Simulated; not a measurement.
# Pb3Tb, PBE: a self-consistent calculation at fixed positions

Program: an electronic-structure code (development build), plane waves with its own PAW datasets. The cell matches entry 1538899 of the Crystallography Open Database, at 1.005 times its volume per atom.

## Input

Lengths are in Å, energies in eV and positions fractional. Keys for the starting density, mixing and convergence are left out.

```yaml
crystal:
  lattice:
    - [4.817893, 0.0, 0.0]
    - [0.0, 4.817893, 0.0]
    - [0.0, 0.0, 4.817893]
  atoms:
    - { symbol: Pb, position: [0.0, 0.5, 0.5] }
    - { symbol: Pb, position: [0.5, 0.0, 0.5] }
    - { symbol: Pb, position: [0.5, 0.5, 0.0] }
    - { symbol: Tb, position: [0.0, 0.0, 0.0] }
kpoints:
  mp_grid: { grid: [4, 4, 4], shift: [0.0, 0.0, 0.0] }
magnetization:
  spin_polarized: false
scf:
  occupations: { method: methfessel_paxton, width: 0.0215 }
  lower_state_search: "off"
hamiltonian:
  pseudopotentials: { kind: paw }
  xc: pbe
basis:
  ecutwfc: 420
```

## Result

- Free energy: -45658.8718 eV per cell, -11414.7180 eV per atom (its zero depends on the PAW datasets)
- Energy extrapolated to zero smearing: -45658.8712 eV per cell
- Valence electrons: 61
- k-points at the start of the run: 10
- Spin: not polarised

Electrons near each atom are the smooth valence density's integral over a sphere (radii in Å: Pb 1.40, Tb 1.40). The spheres may overlap, only waves up to 11 Å⁻¹ are summed, and the values aren't ionic charges.

| Atom | Electrons |
|---|---|
| Pb 1 | 12.06 |
| Pb 2 | 12.06 |
| Pb 3 | 12.06 |
| Tb 4 | 16.87 |

Long-wave Fourier components of the smooth valence density, as its integral over the cell times exp(-iG·r), in electrons:

| h k l | d, Å | Re | Im |
|---|---|---|---|
| 0 0 1 | 4.818 | 4.53 | 0.00 |
| 0 1 0 | 4.818 | 4.53 | 0.00 |
| 1 0 0 | 4.818 | 4.53 | 0.00 |
| 0 1 1 | 3.407 | 4.22 | 0.00 |
| 0 1 -1 | 3.407 | 4.22 | 0.00 |
| 1 0 1 | 3.407 | 4.22 | 0.00 |
| 1 0 -1 | 3.407 | 4.22 | 0.00 |
| 1 1 0 | 3.407 | 4.22 | 0.00 |
| 1 -1 0 | 3.407 | 4.22 | 0.00 |
| 1 1 1 | 2.782 | 31.5 | 0.00 |
| 1 1 -1 | 2.782 | 31.5 | 0.00 |
| 1 -1 1 | 2.782 | 31.5 | 0.00 |
| 1 -1 -1 | 2.782 | 31.5 | 0.00 |
| 0 0 2 | 2.409 | 26.7 | 0.00 |

A later search on this cell and these settings reached a state 19 meV per atom lower, so the state above isn't the ground state.
